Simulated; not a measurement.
# Al2, a composed functional: a self-consistent calculation at fixed positions

Program: an electronic-structure code (development build), plane waves with its own PAW datasets. The cell is a known structure type with other elements put in, at an estimated volume. It was generated, and needn't be a real material.

## Input

Lengths are in Å, energies in eV and positions fractional. Keys for the starting density, mixing and convergence are left out.

```yaml
crystal:
  lattice:
    - [2.716052, 0.0, 0.0]
    - [1.358026, -3.807156, 0.0]
    - [0.0, 0.0, -2.968926]
  atoms:
    - { symbol: Al, position: [0.133, 0.734, 0.75] }
    - { symbol: Al, position: [0.867, 0.266, 0.25] }
kpoints:
  mp_grid: { grid: [7, 5, 6], shift: [0.5, 0.0, 0.0] }
magnetization:
  spin_polarized: false
scf:
  occupations: { method: fermi_dirac }
  lower_state_search: "off"
hamiltonian:
  pseudopotentials: { kind: paw }
  xc: { exchange: rpw86, correlation: lyp }
basis:
  ecutwfc: 420
```

## Result

- Free energy: -1097.1846 eV per cell, -548.5923 eV per atom (its zero depends on the PAW datasets)
- Energy extrapolated to zero smearing: -1097.1717 eV per cell
- Valence electrons: 6
- k-points at the start of the run: 72
- Spin: not polarised

Electrons near each atom are the smooth valence density's integral over a sphere (radii in Å: Al 1.40). The spheres may overlap, only waves up to 11 Å⁻¹ are summed, and the values aren't ionic charges.

| Atom | Electrons |
|---|---|
| Al 1 | 2.41 |
| Al 2 | 2.41 |

Long-wave Fourier components of the smooth valence density, as its integral over the cell times exp(-iG·r), in electrons:

| h k l | d, Å | Re | Im |
|---|---|---|---|
| 0 1 0 | 3.807 | -0.21 | 0.00 |
| 1 0 0 | 2.558 | 0.32 | 0.00 |
| 1 1 0 | 2.558 | 0.32 | 0.00 |
| 0 1 1 | 2.341 | -0.10 | 0.00 |
| 0 1 -1 | 2.341 | 0.10 | 0.00 |
| 1 0 1 | 1.938 | -0.23 | 0.00 |
| 1 0 -1 | 1.938 | 0.23 | 0.00 |
| 1 1 1 | 1.938 | 0.23 | 0.00 |
| 1 1 -1 | 1.938 | -0.23 | 0.00 |
| 0 2 0 | 1.904 | 0.39 | 0.00 |
| 1 2 0 | 1.854 | 0.33 | 0.00 |
| 1 -1 0 | 1.854 | 0.33 | 0.00 |
| 1 2 1 | 1.573 | 0.13 | 0.00 |
| 1 2 -1 | 1.573 | -0.13 | 0.00 |

This state isn't known to be the ground state.
